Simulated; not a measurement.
# Hg3Tl, a composed functional: a self-consistent calculation at fixed positions

Program: an electronic-structure code (development build), plane waves with its own PAW datasets. The cell is strained, with displaced atoms. It was generated, and needn't be a real material.

## Input

Lengths are in Å, energies in eV and positions fractional. Keys for the starting density, mixing and convergence are left out.

```yaml
crystal:
  lattice:
    - [4.645466, -0.017393, 0.013878]
    - [-0.017393, 4.724552, 0.09557]
    - [0.013878, 0.09557, 4.642504]
  atoms:
    - { symbol: Hg, position: [0.98394, 0.504235, 0.486166] }
    - { symbol: Hg, position: [0.490203, 0.972719, 0.491692] }
    - { symbol: Hg, position: [0.503007, 0.509247, 0.00331] }
    - { symbol: Tl, position: [0.994927, 0.980518, 0.97467] }
kpoints:
  mp_grid: { grid: [4, 4, 4], shift: [0.5, 0.0, 0.5] }
magnetization:
  spin_polarized: false
scf:
  occupations: { method: fermi_dirac }
  lower_state_search: "off"
hamiltonian:
  pseudopotentials: { kind: paw }
  xc: { exchange: r2scan, correlation: pbe }
basis:
  ecutwfc: 500
```

## Result

- Free energy: -52934.8070 eV per cell, -13233.7018 eV per atom (its zero depends on the PAW datasets)
- Energy extrapolated to zero smearing: -52934.7837 eV per cell
- Valence electrons: 73
- k-points at the start of the run: 32
- Spin: not polarised

Electrons near each atom are the smooth valence density's integral over a sphere (radii in Å: Hg 1.40, Tl 1.40). The spheres may overlap, only waves up to 11 Å⁻¹ are summed, and the values aren't ionic charges.

| Atom | Electrons |
|---|---|
| Hg 1 | 18.54 |
| Hg 2 | 18.55 |
| Hg 3 | 18.54 |
| Tl 4 | 11.23 |

Long-wave Fourier components of the smooth valence density, as its integral over the cell times exp(-iG·r), in electrons:

| h k l | d, Å | Re | Im |
|---|---|---|---|
| 0 1 0 | 4.721 | -6.82 | 5.35 |
| 1 0 0 | 4.645 | -6.57 | 1.25 |
| 0 0 1 | 4.640 | -6.56 | -1.05 |
| 0 1 1 | 3.379 | -5.89 | 1.02 |
| 1 -1 0 | 3.324 | -5.75 | -0.40 |
| 1 1 0 | 3.299 | -5.61 | -3.98 |
| 1 0 1 | 3.293 | -5.85 | 0.99 |
| 1 0 -1 | 3.273 | -5.92 | -1.04 |
| 0 1 -1 | 3.244 | -5.82 | -2.87 |
| 1 -1 -1 | 2.734 | 40.4 | -2.23 |
| 1 1 1 | 2.731 | 39.8 | 5.86 |
| 1 -1 1 | 2.671 | 39.5 | 2.38 |
| 1 1 -1 | 2.648 | 39.2 | 1.20 |
| 0 2 0 | 2.361 | 33.7 | 2.86 |

This state isn't known to be the ground state.
